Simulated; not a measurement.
# P2O8Al2, a composed functional: a self-consistent calculation at fixed positions

Program: an electronic-structure code (development build), plane waves with its own PAW datasets. The cell matches entry 1533442 of the Crystallography Open Database, at 1.005 times its volume per atom.

## Input

Lengths are in Å, energies in eV and positions fractional. Keys for the starting density, mixing and convergence are left out.

```yaml
crystal:
  lattice:
    - [3.557223, 3.553867, 0.0]
    - [3.557223, -3.553867, 0.0]
    - [0.0, 0.0, -7.026596]
  atoms:
    - { symbol: P, position: [0.3001, 0.3001, 0.0] }
    - { symbol: P, position: [0.6999, 0.6999, 0.5] }
    - { symbol: O, position: [0.5869, 0.2609, 0.0622] }
    - { symbol: O, position: [0.4131, 0.7391, 0.5622] }
    - { symbol: O, position: [0.2609, 0.5869, 0.9378] }
    - { symbol: O, position: [0.7391, 0.4131, 0.4378] }
    - { symbol: Al, position: [0.2006, 0.7994, 0.75] }
    - { symbol: Al, position: [0.7994, 0.2006, 0.25] }
    - { symbol: O, position: [0.24, 0.1214, 0.8317] }
    - { symbol: O, position: [0.76, 0.8786, 0.3317] }
    - { symbol: O, position: [0.1214, 0.24, 0.1683] }
    - { symbol: O, position: [0.8786, 0.76, 0.6683] }
kpoints:
  mp_grid: { grid: [4, 4, 3], shift: [0.0, 0.0, 0.0] }
magnetization:
  spin_polarized: false
scf:
  occupations: { method: fermi_dirac }
  lower_state_search: "off"
hamiltonian:
  pseudopotentials: { kind: paw }
  xc: { exchange: { rpbe: 0.84, pbe: 0.16 }, correlation: pbe }
basis:
  ecutwfc: 420
```

## Result

- Free energy: -7159.6893 eV per cell, -596.6408 eV per atom (its zero depends on the PAW datasets)
- Energy extrapolated to zero smearing: -7159.6893 eV per cell
- Valence electrons: 64
- k-points at the start of the run: 14
- Spin: not polarised

Electrons near each atom are the smooth valence density's integral over a sphere (radii in Å: P 1.39, O 0.95, Al 1.40). The spheres may overlap, only waves up to 11 Å⁻¹ are summed, and the values aren't ionic charges.

| Atom | Electrons |
|---|---|
| P 1 | 10.17 |
| P 2 | 10.17 |
| O 3 | 6.03 |
| O 4 | 6.03 |
| O 5 | 6.03 |
| O 6 | 6.03 |
| Al 7 | 4.65 |
| Al 8 | 4.65 |
| O 9 | 6.03 |
| O 10 | 6.03 |
| O 11 | 6.03 |
| O 12 | 6.03 |

Long-wave Fourier components of the smooth valence density, as its integral over the cell times exp(-iG·r), in electrons:

| h k l | d, Å | Re | Im |
|---|---|---|---|
| 0 1 0 | 5.028 | -2.58 | 0.00 |
| 1 0 0 | 5.028 | -2.58 | 0.00 |
| 0 1 1 | 4.089 | -10.7 | -18.0 |
| 0 1 -1 | 4.089 | 10.7 | -18.0 |
| 1 0 1 | 4.089 | 10.7 | -18.0 |
| 1 0 -1 | 4.089 | -10.7 | -18.0 |
| 1 1 0 | 3.557 | -3.21 | 0.00 |
| 1 -1 0 | 3.554 | 8.28 | 0.00 |
| 0 0 2 | 3.513 | 6.36 | 0.00 |
| 1 1 1 | 3.174 | 0.00 | 9.02 |
| 1 1 -1 | 3.174 | 0.00 | 9.02 |
| 1 -1 1 | 3.171 | 5.27 | 0.00 |
| 1 -1 -1 | 3.171 | -5.27 | 0.00 |
| 0 1 2 | 2.880 | -10.5 | 0.08 |

This state isn't known to be the ground state.
